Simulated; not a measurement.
# Au3Ga2, PBE: a self-consistent calculation at fixed positions

Program: an electronic-structure code (development build), plane waves with its own PAW datasets. The cell is a known structure type with other elements put in, then strained and with its atoms displaced. It was generated, and needn't be a real material.

## Input

Lengths are in Å, energies in eV and positions fractional. Keys for the starting density, mixing and convergence are left out.

```yaml
crystal:
  lattice:
    - [2.071301, 3.706284, -0.012506]
    - [-2.053184, 3.695824, -0.015338]
    - [0.004475, -0.025402, 6.974233]
  atoms:
    - { symbol: Au, position: [0.954629, 0.934662, 0.009635] }
    - { symbol: Ga, position: [0.291688, 0.284515, 0.230321] }
    - { symbol: Ga, position: [0.666446, 0.656929, 0.757203] }
    - { symbol: Au, position: [0.345998, 0.359064, 0.659815] }
    - { symbol: Au, position: [0.735343, 0.697328, 0.33477] }
kpoints:
  mp_grid: { grid: [5, 5, 3], shift: [0.0, 0.0, 0.5] }
magnetization:
  spin_polarized: false
scf:
  occupations: { method: fermi_dirac, width: 0.0368 }
  lower_state_search: "off"
hamiltonian:
  pseudopotentials: { kind: paw }
  xc: pbe
basis:
  ecutwfc: 420
```

## Result

- Free energy: -47013.0511 eV per cell, -9402.6102 eV per atom (its zero depends on the PAW datasets)
- Energy extrapolated to zero smearing: -47013.0475 eV per cell
- Valence electrons: 83
- k-points at the start of the run: 38
- Spin: not polarised

Electrons near each atom are the smooth valence density's integral over a sphere (radii in Å: Au 1.40, Ga 1.40). The spheres may overlap, only waves up to 11 Å⁻¹ are summed, and the values aren't ionic charges.

| Atom | Electrons |
|---|---|
| Au 1 | 17.74 |
| Ga 2 | 12.43 |
| Ga 3 | 12.07 |
| Au 4 | 17.86 |
| Au 5 | 18.03 |

Long-wave Fourier components of the smooth valence density, as its integral over the cell times exp(-iG·r), in electrons:

| h k l | d, Å | Re | Im |
|---|---|---|---|
| 0 0 1 | 6.974 | 1.22 | -1.26 |
| 1 1 0 | 3.701 | -19.0 | 12.0 |
| 1 0 0 | 3.611 | -3.41 | 5.13 |
| 0 1 0 | 3.595 | -8.08 | 6.27 |
| 0 0 2 | 3.487 | -18.0 | -3.50 |
| 1 1 -1 | 3.279 | 17.5 | -6.16 |
| 1 1 1 | 3.259 | 14.6 | 14.8 |
| 1 0 -1 | 3.209 | 13.2 | 9.93 |
| 1 0 1 | 3.203 | 18.0 | -6.02 |
| 0 1 -1 | 3.202 | 15.4 | 10.4 |
| 0 1 1 | 3.189 | 18.6 | -3.63 |
| 1 1 -2 | 2.547 | 9.40 | 12.8 |
| 1 1 2 | 2.529 | 38.0 | 2.99 |
| 1 0 -2 | 2.511 | 36.1 | -1.25 |

This state isn't known to be the ground state.
